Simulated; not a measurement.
# Cl2B2N2H10, revPBE: a self-consistent calculation at fixed positions

Program: an electronic-structure code (development build), plane waves with its own PAW datasets. The cell is strained, with displaced atoms. It was generated, and needn't be a real material.

## Input

Lengths are in Å, energies in eV and positions fractional. Keys for the starting density, mixing and convergence are left out.

```yaml
crystal:
  lattice:
    - [3.417807, 3.000987, -0.071653]
    - [3.425604, -3.009811, -0.018294]
    - [0.111263, 0.074695, -8.267122]
  atoms:
    - { symbol: Cl, position: [0.659189, 0.346796, 0.157316] }
    - { symbol: Cl, position: [0.342353, 0.656926, 0.651648] }
    - { symbol: B, position: [0.853223, 0.141055, 0.97417] }
    - { symbol: B, position: [0.147549, 0.857348, 0.47966] }
    - { symbol: "N", position: [0.105091, 0.897347, 0.044926] }
    - { symbol: "N", position: [0.893213, 0.105234, 0.546488] }
    - { symbol: H, position: [0.973391, 0.317898, 0.908065] }
    - { symbol: H, position: [0.027065, 0.683679, 0.405302] }
    - { symbol: H, position: [0.683699, 0.027958, 0.910993] }
    - { symbol: H, position: [0.312672, 0.971873, 0.407656] }
    - { symbol: H, position: [0.213045, 0.785218, 0.951286] }
    - { symbol: H, position: [0.789138, 0.212287, 0.451984] }
    - { symbol: H, position: [0.013752, 0.7433, 0.114655] }
    - { symbol: H, position: [0.990417, 0.254023, 0.616747] }
    - { symbol: H, position: [0.262022, 0.989694, 0.11803] }
    - { symbol: H, position: [0.739937, 0.010632, 0.615084] }
kpoints:
  mp_grid: { grid: [4, 4, 2], shift: [0.0, 0.0, 0.5] }
magnetization:
  spin_polarized: false
scf:
  occupations: { method: fermi_dirac }
  lower_state_search: "off"
hamiltonian:
  pseudopotentials: { kind: paw }
  xc: revpbe
total_charge: -2
basis:
  ecutwfc: 420
```

## Result

- Free energy: -3403.8191 eV per cell, -212.7387 eV per atom (its zero depends on the PAW datasets)
- Energy extrapolated to zero smearing: -3403.7584 eV per cell
- Valence electrons: 42
- k-points at the start of the run: 16
- Spin: not polarised

Electrons near each atom are the smooth valence density's integral over a sphere (radii in Å: Cl 1.28, B 1.15, N 1.02, H 0.66). The spheres may overlap, only waves up to 11 Å⁻¹ are summed, and the values aren't ionic charges.

| Atom | Electrons |
|---|---|
| Cl 1 | 6.38 |
| Cl 2 | 6.40 |
| B 3 | 3.79 |
| B 4 | 3.82 |
| N 5 | 5.59 |
| N 6 | 5.62 |
| H 7 | 0.85 |
| H 8 | 0.81 |
| H 9 | 0.87 |
| H 10 | 0.88 |
| H 11 | 0.98 |
| H 12 | 0.97 |
| H 13 | 0.96 |
| H 14 | 0.92 |
| H 15 | 0.86 |
| H 16 | 0.96 |

Long-wave Fourier components of the smooth valence density, as its integral over the cell times exp(-iG·r), in electrons:

| h k l | d, Å | Re | Im |
|---|---|---|---|
| 0 0 1 | 8.264 | -0.16 | -0.03 |
| 0 1 0 | 4.522 | 6.19 | 0.02 |
| 1 0 0 | 4.509 | 6.18 | 0.03 |
| 0 0 2 | 4.132 | 9.85 | -11.2 |
| 1 0 1 | 4.011 | 3.24 | 2.08 |
| 0 1 1 | 3.974 | -2.97 | -1.70 |
| 0 1 -1 | 3.960 | 3.05 | -2.04 |
| 1 0 -1 | 3.907 | -2.92 | 1.79 |
| 1 1 0 | 3.421 | 19.4 | -0.16 |
| 1 1 1 | 3.191 | -0.31 | -0.04 |
| 1 1 -1 | 3.131 | 0.03 | -0.04 |
| 1 0 2 | 3.094 | 8.27 | 1.03 |
| 0 1 2 | 3.057 | 8.55 | 1.38 |
| 0 1 -2 | 3.044 | 8.30 | -0.98 |

This state isn't known to be the ground state.
